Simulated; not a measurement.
# Ca2Ti2O6, PBE +U: a self-consistent calculation at fixed positions

Program: an electronic-structure code (development build), plane waves with its own PAW datasets. The cell matches entry 1011211 of the Crystallography Open Database, at 1.014 times its volume per atom.

## Input

Lengths are in Å, energies in eV and positions fractional. Keys for the starting density, mixing and convergence are left out.

```yaml
crystal:
  lattice:
    - [3.81270127, 0.0, 0.0]
    - [0.0, 7.62540255, 0.0]
    - [0.0, 0.0, 3.81270127]
  atoms:
    - { symbol: Ca, position: [0.0, 0.0, 0.0] }
    - { symbol: Ca, position: [0.0, 0.5, 0.0] }
    - { symbol: Ti, position: [0.5, 0.25, 0.5] }
    - { symbol: Ti, position: [0.5, 0.75, 0.5] }
    - { symbol: O, position: [0.5, 0.25, 0.0] }
    - { symbol: O, position: [0.5, 0.75, 0.0] }
    - { symbol: O, position: [0.0, 0.25, 0.5] }
    - { symbol: O, position: [0.0, 0.75, 0.5] }
    - { symbol: O, position: [0.5, 0.0, 0.5] }
    - { symbol: O, position: [0.5, 0.5, 0.5] }
kpoints:
  mp_grid: { grid: [5, 3, 5], shift: [0.0, 0.0, 0.0] }
magnetization:
  spin_polarized: true
scf:
  occupations: { method: gaussian, width: 0.0189 }
hamiltonian:
  pseudopotentials: { kind: paw }
  xc: pbe
  hubbard: { projectors: atomic, sites: [{ species: Ti, l: d, u_eff: 4.02 }] }
basis:
  ecutwfc: 420
```

## Result

- Free energy: -12044.1793 eV per cell, -1204.4179 eV per atom (its zero depends on the PAW datasets)
- Energy extrapolated to zero smearing: -12044.1793 eV per cell
- Valence electrons: 80
- k-points at the start of the run: 12
- Spin: collinear, with every site's spin moment under 0.01 μB

Electrons near each atom are the smooth valence density's integral over a sphere (radii in Å: Ca 1.40, Ti 1.40, O 0.95). The spheres may overlap, only waves up to 11 Å⁻¹ are summed, and the values aren't ionic charges.

| Atom | Electrons |
|---|---|
| Ca 1 | 8.38 |
| Ca 2 | 8.38 |
| Ti 3 | 12.49 |
| Ti 4 | 12.49 |
| O 5 | 5.79 |
| O 6 | 5.79 |
| O 7 | 5.79 |
| O 8 | 5.79 |
| O 9 | 5.79 |
| O 10 | 5.79 |

Long-wave Fourier components of the smooth valence density, as its integral over the cell times exp(-iG·r), in electrons:

| h k l | d, Å | Re | Im |
|---|---|---|---|
| 0 2 0 | 3.813 | -13.7 | 0.00 |
| 0 0 1 | 3.813 | -13.7 | 0.00 |
| 1 0 0 | 3.813 | -13.7 | 0.00 |
| 0 2 1 | 2.696 | 14.8 | 0.00 |
| 0 2 -1 | 2.696 | 14.8 | 0.00 |
| 1 2 0 | 2.696 | 14.8 | 0.00 |
| 1 -2 0 | 2.696 | 14.8 | 0.00 |
| 1 0 1 | 2.696 | 14.8 | 0.00 |
| 1 0 -1 | 2.696 | 14.8 | 0.00 |
| 1 2 1 | 2.201 | 18.2 | 0.00 |
| 1 2 -1 | 2.201 | 18.2 | 0.00 |
| 1 -2 1 | 2.201 | 18.2 | 0.00 |
| 1 -2 -1 | 2.201 | 18.2 | 0.00 |
| 0 4 0 | 1.906 | 32.7 | 0.00 |

This state isn't known to be the ground state.
